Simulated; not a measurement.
# Ta, a composed functional: a self-consistent calculation at fixed positions

Program: an electronic-structure code (development build), plane waves with its own PAW datasets. The system is an isolated atom, molecule or cluster in a periodic box.

## Input

Lengths are in Å, energies in eV and positions fractional. Keys for the starting density, mixing and convergence are left out.

```yaml
crystal:
  lattice:
    - [7.705105, 0.0, 0.0]
    - [0.0, 7.596297, 0.0]
    - [0.0, 0.0, 7.852086]
  atoms:
    - { symbol: Ta, position: [0.5, 0.5, 0.5], spin: 3.0 }
kpoints:
  mp_grid: { grid: [1, 1, 1], shift: [0.0, 0.0, 0.0] }
magnetization:
  spin_polarized: true
scf:
  occupations: { method: fermi_dirac }
hamiltonian:
  pseudopotentials: { kind: paw }
  xc: { exchange: { rpbe: 0.4, b88: 0.6 }, correlation: pbe }
basis:
  ecutwfc: 420
```

## Result

- Free energy: -9951.3740 eV per cell, -9951.3740 eV per atom (its zero depends on the PAW datasets)
- Energy extrapolated to zero smearing: -9951.3299 eV per cell
- Valence electrons: 13
- k-points at the start of the run: 1 (the crystal's symmetry wasn't imposed)
- Spin: collinear
- Total spin moment of the cell: about 3.0 μB

Electrons near each atom are the smooth valence density's integral over a sphere (radii in Å: Ta 1.40). The spheres may overlap, only waves up to 11 Å⁻¹ are summed, and the values aren't ionic charges. The spin moments are the program's own, from other spheres that don't overlap.

| Atom | Electrons | Spin moment, μB |
|---|---|---|
| Ta 1 | 10.72 | 3.01 |

Long-wave Fourier components of the smooth valence density, as its integral over the cell times exp(-iG·r), in electrons:

| h k l | d, Å | Re | Im |
|---|---|---|---|
| 0 0 1 | 7.852 | -11.4 | 0.00 |
| 1 0 0 | 7.705 | -11.4 | 0.00 |
| 0 1 0 | 7.596 | -11.3 | 0.00 |
| 1 0 1 | 5.500 | 10.2 | 0.00 |
| 1 0 -1 | 5.500 | 10.2 | 0.00 |
| 0 1 1 | 5.460 | 10.1 | 0.00 |
| 0 1 -1 | 5.460 | 10.1 | 0.00 |
| 1 1 0 | 5.410 | 10.1 | 0.00 |
| 1 -1 0 | 5.410 | 10.1 | 0.00 |
| 1 1 1 | 4.455 | -9.07 | 0.00 |
| 1 1 -1 | 4.455 | -9.12 | 0.00 |
| 1 -1 1 | 4.455 | -9.07 | 0.00 |
| 1 -1 -1 | 4.455 | -9.07 | 0.00 |
| 0 0 2 | 3.926 | 8.40 | 0.00 |

This state isn't known to be the ground state.
